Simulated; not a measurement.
# Co2Sb2Se2, HSE06: a self-consistent calculation at fixed positions

Program: an electronic-structure code (development build), plane waves with its own PAW datasets. The cell is a known structure type with other elements put in, then strained and with its atoms displaced. It was generated, and needn't be a real material.

## Input

Lengths are in Å, energies in eV and positions fractional. Keys for the starting density, mixing and convergence are left out.

```yaml
crystal:
  lattice:
    - [5.078064, 0.002435, 0.05234]
    - [0.002924, 6.124828, 0.008278]
    - [0.038753, 0.005103, 3.728774]
  atoms:
    - { symbol: Co, position: [0.293926, 0.002416, 0.981739], spin: 3.0 }
    - { symbol: Co, position: [0.711373, 0.517695, 0.498478], spin: 3.0 }
    - { symbol: Sb, position: [0.059721, 0.3764, 0.972973] }
    - { symbol: Sb, position: [0.952212, 0.873004, 0.474943] }
    - { symbol: Se, position: [0.44012, 0.638941, 0.012199] }
    - { symbol: Se, position: [0.540518, 0.133434, 0.513569] }
kpoints:
  mp_grid: { grid: [4, 3, 5], shift: [0, 0, 0] }
magnetization:
  spin_polarized: true
scf:
  occupations: { method: fermi_dirac }
hamiltonian:
  pseudopotentials: { kind: paw }
  xc: hse06
basis:
  ecutwfc: 420
```

## Result

- Free energy: -34168.1146 eV per cell, -5694.6858 eV per atom (its zero depends on the PAW datasets)
- Energy extrapolated to zero smearing: -34168.0989 eV per cell
- Valence electrons: 96
- k-points at the start of the run: 31
- Spin: collinear
- Total spin moment of the cell: about 2.5 μB

Electrons near each atom are the smooth valence density's integral over a sphere (radii in Å: Co 1.39, Sb 1.40, Se 1.40). The spheres may overlap, only waves up to 11 Å⁻¹ are summed, and the values aren't ionic charges. The spin moments are the program's own, from other spheres that don't overlap.

| Atom | Electrons | Spin moment, μB |
|---|---|---|
| Co 1 | 16.95 | 1.12 |
| Co 2 | 16.66 | 2.02 |
| Sb 3 | 13.14 | -0.09 |
| Sb 4 | 13.14 | -0.14 |
| Se 5 | 15.27 | 0.02 |
| Se 6 | 15.22 | -0.03 |

Long-wave Fourier components of the smooth valence density, as its integral over the cell times exp(-iG·r), in electrons:

| h k l | d, Å | Re | Im |
|---|---|---|---|
| 0 1 0 | 6.125 | 0.39 | 2.01 |
| 1 0 0 | 5.077 | -11.0 | -2.37 |
| 1 1 0 | 3.911 | -1.95 | -17.0 |
| 1 -1 0 | 3.907 | -0.24 | -17.3 |
| 0 0 1 | 3.728 | -0.04 | 1.69 |
| 0 1 1 | 3.188 | 1.70 | 3.03 |
| 0 1 -1 | 3.181 | -5.34 | 1.64 |
| 0 2 0 | 3.062 | 22.0 | -7.04 |
| 1 0 1 | 3.035 | 1.69 | -37.5 |
| 1 0 -1 | 2.976 | -2.15 | -36.2 |
| 1 1 1 | 2.723 | -0.61 | -27.0 |
| 1 -1 1 | 2.717 | -5.21 | 22.9 |
| 1 -1 -1 | 2.678 | -6.29 | 28.7 |
| 1 1 -1 | 2.675 | -4.03 | -20.0 |

This state isn't known to be the ground state.
